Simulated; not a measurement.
# Ga3Nb, r2SCAN: a self-consistent calculation at fixed positions

Program: an electronic-structure code (development build), plane waves with its own PAW datasets. The cell is strained, with displaced atoms. It was generated, and needn't be a real material.

## Input

Lengths are in Å, energies in eV and positions fractional. Keys for the starting density, mixing and convergence are left out.

```yaml
crystal:
  lattice:
    - [0.066429, 3.693964, 0.025553]
    - [3.78331, 0.066429, 0.027392]
    - [1.893437, 1.850875, -4.26258]
  atoms:
    - { symbol: Ga, position: [0.497744, 0.465654, 0.936835] }
    - { symbol: Ga, position: [0.725888, 0.221415, 0.573317] }
    - { symbol: Ga, position: [0.346955, 0.769239, 0.467209] }
    - { symbol: Nb, position: [0.95026, 0.923958, 0.069931] }
kpoints:
  mp_grid: { grid: [5, 5, 4], shift: [0.0, 0.0, 0.5] }
magnetization:
  spin_polarized: false
scf:
  occupations: { method: fermi_dirac, width: 0.0265 }
  lower_state_search: "off"
hamiltonian:
  pseudopotentials: { kind: paw }
  xc: r2scan
basis:
  ecutwfc: 500
```

## Result

- Free energy: -15933.9262 eV per cell, -3983.4815 eV per atom (its zero depends on the PAW datasets)
- Energy extrapolated to zero smearing: -15933.9260 eV per cell
- Valence electrons: 52
- k-points at the start of the run: 50
- Spin: not polarised

Electrons near each atom are the smooth valence density's integral over a sphere (radii in Å: Ga 1.40, Nb 1.40). The spheres may overlap, only waves up to 11 Å⁻¹ are summed, and the values aren't ionic charges.

| Atom | Electrons |
|---|---|
| Ga 1 | 12.57 |
| Ga 2 | 12.52 |
| Ga 3 | 12.60 |
| Nb 4 | 11.61 |

Long-wave Fourier components of the smooth valence density, as the integral over the cell of the density times exp(-iG·r), in electrons:

| h k l | d, Å | Re | Im |
|---|---|---|---|
| 0 0 1 | 4.288 | -1.77 | 2.69 |
| 0 1 0 | 3.478 | 0.40 | 1.61 |
| 0 1 1 | 3.442 | 3.41 | -5.65 |
| 1 0 0 | 3.408 | -9.34 | 3.96 |
| 1 0 1 | 3.375 | -0.35 | -5.14 |
| 1 1 1 | 2.690 | -3.33 | 12.5 |
| 1 -1 0 | 2.596 | -1.96 | 1.58 |
| 1 1 0 | 2.299 | 23.8 | 2.44 |
| 0 1 -1 | 2.296 | -11.9 | 3.96 |
| 1 0 -1 | 2.275 | 6.19 | 4.91 |
| 0 1 2 | 2.265 | -7.23 | -6.55 |
| 1 1 2 | 2.259 | 22.0 | -0.54 |
| 1 0 2 | 2.246 | 2.33 | -9.88 |
| 1 -1 1 | 2.221 | 24.8 | -6.66 |

This state isn't known to be the ground state.
